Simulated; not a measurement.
# O12Ge4Cu4, PBE +U: a self-consistent calculation at fixed positions

Program: an electronic-structure code (development build), plane waves with its own PAW datasets. The cell matches entry 1539510 of the Crystallography Open Database, at 1.023 times its volume per atom.

## Input

Lengths are in Å, energies in eV and positions fractional. Keys for the starting density, mixing and convergence are left out.

```yaml
crystal:
  lattice:
    - [4.84697235, 8.53510516, 0.0]
    - [0.0, 8.53510516, 2.96360617]
    - [4.84697235, 0.0, 2.96360617]
  atoms:
    - { symbol: O, position: [0.06, 0.19, 0.81] }
    - { symbol: O, position: [0.56, 0.69, 0.31] }
    - { symbol: O, position: [0.44, 0.31, 0.69] }
    - { symbol: O, position: [0.94, 0.81, 0.19] }
    - { symbol: O, position: [0.43255, 0.65125, 0.84875] }
    - { symbol: O, position: [0.93255, 0.15125, 0.34875] }
    - { symbol: O, position: [0.06745, 0.84875, 0.65125] }
    - { symbol: O, position: [0.56745, 0.34875, 0.15125] }
    - { symbol: O, position: [0.09875, 0.31745, 0.18255] }
    - { symbol: O, position: [0.59875, 0.81745, 0.68255] }
    - { symbol: O, position: [0.40125, 0.18255, 0.31745] }
    - { symbol: O, position: [0.90125, 0.68255, 0.81745] }
    - { symbol: Ge, position: [0.41215, 0.83785, 0.66215] }
    - { symbol: Ge, position: [0.91215, 0.33785, 0.16215] }
    - { symbol: Ge, position: [0.08785, 0.66215, 0.83785] }
    - { symbol: Ge, position: [0.58785, 0.16215, 0.33785] }
    - { symbol: Cu, position: [0.25, 0.75, 0.25], spin: 1.0 }
    - { symbol: Cu, position: [0.75, 0.25, 0.75], spin: -1.0 }
    - { symbol: Cu, position: [0.0, 0.5, 0.5], spin: 1.0 }
    - { symbol: Cu, position: [0.5, 0.0, 0.0], spin: -1.0 }
kpoints:
  mp_grid: { grid: [4, 4, 4], shift: [0.0, 0.0, 0.0] }
magnetization:
  spin_polarized: true
scf:
  occupations: { method: fermi_dirac }
hamiltonian:
  pseudopotentials: { kind: paw }
  xc: pbe
  hubbard:
    projectors: all-electron-ortho-atomic
    sites: [{ species: Cu, l: d, u_eff: 1.01 }]
basis:
  ecutwfc: 420
```

## Result

- Free energy: -50482.4406 eV per cell, -2524.1220 eV per atom (its zero depends on the PAW datasets)
- Energy extrapolated to zero smearing: -50482.4374 eV per cell
- Valence electrons: 204
- k-points at the start of the run: 18
- Spin: collinear

Electrons near each atom are the smooth valence density's integral over a sphere (radii in Å: O 0.95, Ge 1.40, Cu 1.40). The spheres may overlap, only waves up to 11 Å⁻¹ are summed, and the values aren't ionic charges. The spin moments are the program's own, from other spheres that don't overlap.

| Atom | Electrons | Spin moment, μB |
|---|---|---|
| O 1 | 5.77 | 0.00 |
| O 2 | 5.77 | 0.00 |
| O 3 | 5.77 | -0.02 |
| O 4 | 5.77 | 0.02 |
| O 5 | 5.76 | 0.00 |
| O 6 | 5.76 | 0.00 |
| O 7 | 5.76 | 0.00 |
| O 8 | 5.76 | 0.00 |
| O 9 | 5.76 | 0.00 |
| O 10 | 5.76 | 0.00 |
| O 11 | 5.76 | 0.00 |
| O 12 | 5.76 | 0.00 |
| Ge 13 | 14.93 | 0.00 |
| Ge 14 | 14.93 | 0.00 |
| Ge 15 | 14.93 | 0.00 |
| Ge 16 | 14.93 | 0.00 |
| Cu 17 | 18.88 | 0.61 |
| Cu 18 | 18.88 | -0.61 |
| Cu 19 | 18.88 | 0.61 |
| Cu 20 | 18.88 | -0.61 |

Long-wave Fourier components of the smooth valence density, as its integral over the cell times exp(-iG·r), in electrons:

| h k l | d, Å | Re | Im |
|---|---|---|---|
| 1 0 1 | 4.847 | -19.5 | 0.00 |
| 2 2 0 | 4.268 | 20.8 | 0.00 |
| 0 1 -1 | 4.215 | 25.3 | 0.00 |
| 2 1 1 | 4.215 | -25.3 | 0.00 |
| 1 2 -1 | 3.203 | -110 | 0.00 |
| 3 2 1 | 3.203 | -110 | 0.00 |
| 0 1 1 | 2.964 | 2.07 | 0.00 |
| 1 -1 0 | 2.528 | -66.8 | 0.00 |
| 1 1 2 | 2.528 | -66.8 | 0.00 |
| 2 3 -1 | 2.454 | 25.8 | 0.00 |
| 4 3 1 | 2.454 | -25.8 | 0.00 |
| 2 1 -1 | 2.434 | 55.4 | 0.00 |
| 2 3 1 | 2.434 | 55.4 | 0.00 |
| 0 0 2 | 2.424 | -41.6 | 0.00 |

This state isn't known to be the ground state.
